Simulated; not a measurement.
# RbF6Bi, PBE: a self-consistent calculation at fixed positions

Program: an electronic-structure code (development build), plane waves with its own PAW datasets. The cell is a known structure type with other elements put in, then strained and with its atoms displaced. It was generated, and needn't be a real material.

## Input

Lengths are in Å, energies in eV and positions fractional. Keys for the starting density, mixing and convergence are left out.

```yaml
crystal:
  lattice:
    - [3.828718, 2.22854, 2.714309]
    - [-3.929694, 2.261992, 2.83171]
    - [-0.021518, -4.409995, 2.706154]
  atoms:
    - { symbol: Rb, position: [0.531169, 0.531553, 0.511772] }
    - { symbol: F, position: [0.706751, 0.770255, 0.114032] }
    - { symbol: F, position: [0.083936, 0.712003, 0.798952] }
    - { symbol: F, position: [0.802833, 0.083823, 0.673664] }
    - { symbol: F, position: [0.274854, 0.224005, 0.896431] }
    - { symbol: F, position: [0.912924, 0.292896, 0.212903] }
    - { symbol: F, position: [0.207764, 0.885046, 0.30833] }
    - { symbol: Bi, position: [0.059531, 0.957645, 0.994966] }
kpoints:
  mp_grid: { grid: [4, 4, 4], shift: [0.5, 0.5, 0.0] }
magnetization:
  spin_polarized: false
scf:
  occupations: { method: fermi_dirac }
  lower_state_search: "off"
hamiltonian:
  pseudopotentials: { kind: paw }
  xc: pbe
basis:
  ecutwfc: 420
```

## Result

- Free energy: -20509.9821 eV per cell, -2563.7478 eV per atom (its zero depends on the PAW datasets)
- Energy extrapolated to zero smearing: -20509.9821 eV per cell
- Valence electrons: 66
- k-points at the start of the run: 32
- Spin: not polarised

Electrons near each atom are the smooth valence density's integral over a sphere (radii in Å: Rb 1.40, F 0.96, Bi 1.40). The spheres may overlap, only waves up to 11 Å⁻¹ are summed, and the values aren't ionic charges.

| Atom | Electrons |
|---|---|
| Rb 1 | 7.44 |
| F 2 | 6.66 |
| F 3 | 7.06 |
| F 4 | 6.63 |
| F 5 | 6.76 |
| F 6 | 6.61 |
| F 7 | 6.81 |
| Bi 8 | 14.52 |

Long-wave Fourier components of the smooth valence density, as its integral over the cell times exp(-iG·r), in electrons:

| h k l | d, Å | Re | Im |
|---|---|---|---|
| 0 1 0 | 5.306 | 13.7 | 5.23 |
| 1 0 0 | 5.150 | 16.3 | -2.67 |
| 0 0 1 | 5.130 | 12.9 | -0.03 |
| 1 -1 0 | 3.878 | 12.0 | -4.69 |
| 0 1 -1 | 3.864 | 8.31 | 0.93 |
| 1 0 -1 | 3.837 | 10.5 | -6.07 |
| 1 1 0 | 3.537 | 14.4 | -3.22 |
| 0 1 1 | 3.534 | 12.6 | 2.15 |
| 1 0 1 | 3.461 | 15.1 | -4.62 |
| 1 -1 -1 | 3.112 | 8.76 | -7.65 |
| 1 1 -1 | 3.107 | 9.27 | -0.31 |
| 1 -1 1 | 3.075 | 10.0 | -3.63 |
| 1 1 1 | 2.749 | -22.7 | 0.06 |
| 0 2 0 | 2.653 | -6.41 | 2.61 |

This state isn't known to be the ground state.
